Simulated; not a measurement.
# Ca2Mo2O8, r2SCAN: a self-consistent calculation at fixed positions

Program: an electronic-structure code (development build), plane waves with its own PAW datasets. The cell matches entry 8100225 of the Crystallography Open Database, at 1.000 times its volume per atom.

## Input

Lengths are in Å, energies in eV and positions fractional. Keys for the starting density, mixing and convergence are left out.

```yaml
crystal:
  lattice:
    - [-2.55976, 5.38415, 2.55384]
    - [2.47444, -5.38415, 2.55384]
    - [2.55976, 5.38415, -2.55384]
  atoms:
    - { symbol: Ca, position: [0.6117, 0.25, 0.8617] }
    - { symbol: Ca, position: [0.3883, 0.75, 0.1383] }
    - { symbol: Mo, position: [0.1216, 0.25, 0.3716] }
    - { symbol: Mo, position: [0.8784, 0.75, 0.6284] }
    - { symbol: O, position: [0.1755, 0.118, 0.8695] }
    - { symbol: O, position: [0.7515, 0.382, 0.5575] }
    - { symbol: O, position: [0.8245, 0.882, 0.1305] }
    - { symbol: O, position: [0.2485, 0.618, 0.4425] }
    - { symbol: O, position: [0.0418, 0.324, 0.7178] }
    - { symbol: O, position: [0.3938, 0.176, 0.2178] }
    - { symbol: O, position: [0.9582, 0.676, 0.2822] }
    - { symbol: O, position: [0.6062, 0.824, 0.7822] }
kpoints:
  mp_grid: { grid: [4, 5, 4], shift: [0.5, 0.5, 0.5] }
magnetization:
  spin_polarized: false
scf:
  occupations: { method: fermi_dirac, width: 0.1197 }
  lower_state_search: "off"
hamiltonian:
  pseudopotentials: { kind: paw }
  xc: r2scan
basis:
  ecutwfc: 500
```

## Result

- Free energy: -18135.3888 eV per cell, -1511.2824 eV per atom (its zero depends on the PAW datasets)
- Energy extrapolated to zero smearing: -18135.3888 eV per cell
- Valence electrons: 96
- k-points at the start of the run: 40
- Spin: not polarised

Electrons near each atom are the smooth valence density's integral over a sphere (radii in Å: Ca 1.40, Mo 1.40, O 0.95). The spheres may overlap, only waves up to 11 Å⁻¹ are summed, and the values aren't ionic charges.

| Atom | Electrons |
|---|---|
| Ca 1 | 8.62 |
| Ca 2 | 8.62 |
| Mo 3 | 15.08 |
| Mo 4 | 15.08 |
| O 5 | 6.05 |
| O 6 | 6.05 |
| O 7 | 6.05 |
| O 8 | 6.05 |
| O 9 | 5.74 |
| O 10 | 5.74 |
| O 11 | 5.74 |
| O 12 | 5.74 |

Long-wave Fourier components of the smooth valence density, as the integral over the cell of the density times exp(-iG·r), in electrons:

| h k l | d, Å | Re | Im |
|---|---|---|---|
| 1 -1 1 | 5.384 | 2.71 | 0.00 |
| 1 0 0 | 4.615 | 10.4 | 0.00 |
| 0 1 -1 | 4.615 | 10.4 | 0.00 |
| 0 0 1 | 4.560 | -7.25 | 0.00 |
| 1 -1 0 | 4.560 | 7.25 | 0.00 |
| 0 1 -2 | 3.002 | -27.2 | 0.00 |
| 2 -1 0 | 3.002 | 27.2 | 0.00 |
| 1 0 1 | 2.967 | -26.8 | 0.00 |
| 1 -2 1 | 2.967 | 26.8 | 0.00 |
| 2 -1 1 | 2.937 | -5.37 | 0.00 |
| 1 -2 2 | 2.937 | -5.37 | 0.00 |
| 1 -1 2 | 2.922 | -7.74 | 0.00 |
| 2 -2 1 | 2.922 | 7.74 | 0.00 |
| 2 -2 2 | 2.692 | -1.35 | 0.00 |

This state isn't known to be the ground state.
